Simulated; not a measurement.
# Hg4S4Cl4Ni4, a composed functional: a self-consistent calculation at fixed positions

Program: an electronic-structure code (development build), plane waves with its own PAW datasets. The cell is a known structure type with other elements put in, at an estimated volume. It was generated, and needn't be a real material.

## Input

Lengths are in Å, energies in eV and positions fractional. Keys for the starting density, mixing and convergence are left out.

```yaml
crystal:
  lattice:
    - [9.927432, 0.0, 0.0]
    - [0.0, 8.891613, 0.0]
    - [0.0, 0.0, 4.120381]
  atoms:
    - { symbol: Hg, position: [0.25, 0.7172, 0.5] }
    - { symbol: Hg, position: [0.75, 0.2828, 0.5] }
    - { symbol: S, position: [0.0072, 0.7238, 0.5] }
    - { symbol: S, position: [0.9928, 0.2762, 0.5] }
    - { symbol: S, position: [0.5072, 0.2762, 0.5] }
    - { symbol: S, position: [0.4928, 0.7238, 0.5] }
    - { symbol: Hg, position: [0.5, 0.5, 0.5] }
    - { symbol: Hg, position: [0.0, 0.5, 0.5] }
    - { symbol: Cl, position: [0.25, 0.0495, 0.0] }
    - { symbol: Cl, position: [0.75, 0.9505, 0.0] }
    - { symbol: Cl, position: [0.25, 0.4743, 0.0] }
    - { symbol: Cl, position: [0.75, 0.5257, 0.0] }
    - { symbol: Ni, position: [0.0825, 0.3032, 0.0] }
    - { symbol: Ni, position: [0.9175, 0.6968, 0.0] }
    - { symbol: Ni, position: [0.5825, 0.6968, 0.0] }
    - { symbol: Ni, position: [0.4175, 0.3032, 0.0] }
kpoints:
  mp_grid: { grid: [2, 2, 5], shift: [0.0, 0.5, 0.5] }
magnetization:
  spin_polarized: false
scf:
  occupations: { method: gaussian, width: 0.0122 }
  lower_state_search: "off"
hamiltonian:
  pseudopotentials: { kind: paw }
  xc: { exchange: r2scan, correlation: pbe }
total_charge: -1
basis:
  ecutwfc: 500
```

## Result

- Free energy: -86628.7581 eV per cell, -5414.2974 eV per atom (its zero depends on the PAW datasets)
- Energy extrapolated to zero smearing: -86628.7571 eV per cell
- Valence electrons: 205
- k-points at the start of the run: 6
- Spin: not polarised

Electrons near each atom are the smooth valence density's integral over a sphere (radii in Å: Hg 1.40, S 1.32, Cl 1.28, Ni 1.38). The spheres may overlap, only waves up to 11 Å⁻¹ are summed, and the values aren't ionic charges.

| Atom | Electrons |
|---|---|
| Hg 1 | 18.63 |
| Hg 2 | 18.63 |
| S 3 | 6.13 |
| S 4 | 6.13 |
| S 5 | 6.13 |
| S 6 | 6.13 |
| Hg 7 | 19.58 |
| Hg 8 | 19.58 |
| Cl 9 | 6.17 |
| Cl 10 | 6.17 |
| Cl 11 | 6.39 |
| Cl 12 | 6.39 |
| Ni 13 | 17.67 |
| Ni 14 | 17.67 |
| Ni 15 | 17.67 |
| Ni 16 | 17.67 |

Long-wave Fourier components of the smooth valence density, as its integral over the cell times exp(-iG·r), in electrons:

| h k l | d, Å | Re | Im |
|---|---|---|---|
| 0 1 0 | 8.892 | -71.5 | 0.00 |
| 1 1 0 | 6.623 | -1.43 | 0.00 |
| 1 -1 0 | 6.623 | 1.43 | 0.00 |
| 2 0 0 | 4.964 | 28.4 | 0.00 |
| 0 2 0 | 4.446 | -43.5 | 0.00 |
| 2 1 0 | 4.334 | -37.9 | 0.00 |
| 2 -1 0 | 4.334 | -37.9 | 0.00 |
| 0 0 1 | 4.120 | 4.46 | 0.00 |
| 1 2 0 | 4.058 | 3.54 | 0.00 |
| 1 -2 0 | 4.058 | -3.54 | 0.00 |
| 0 1 1 | 3.739 | 17.4 | 0.00 |
| 0 1 -1 | 3.739 | 17.4 | 0.00 |
| 1 1 1 | 3.499 | -59.0 | 0.00 |
| 1 1 -1 | 3.499 | -59.0 | 0.00 |

This state isn't known to be the ground state.
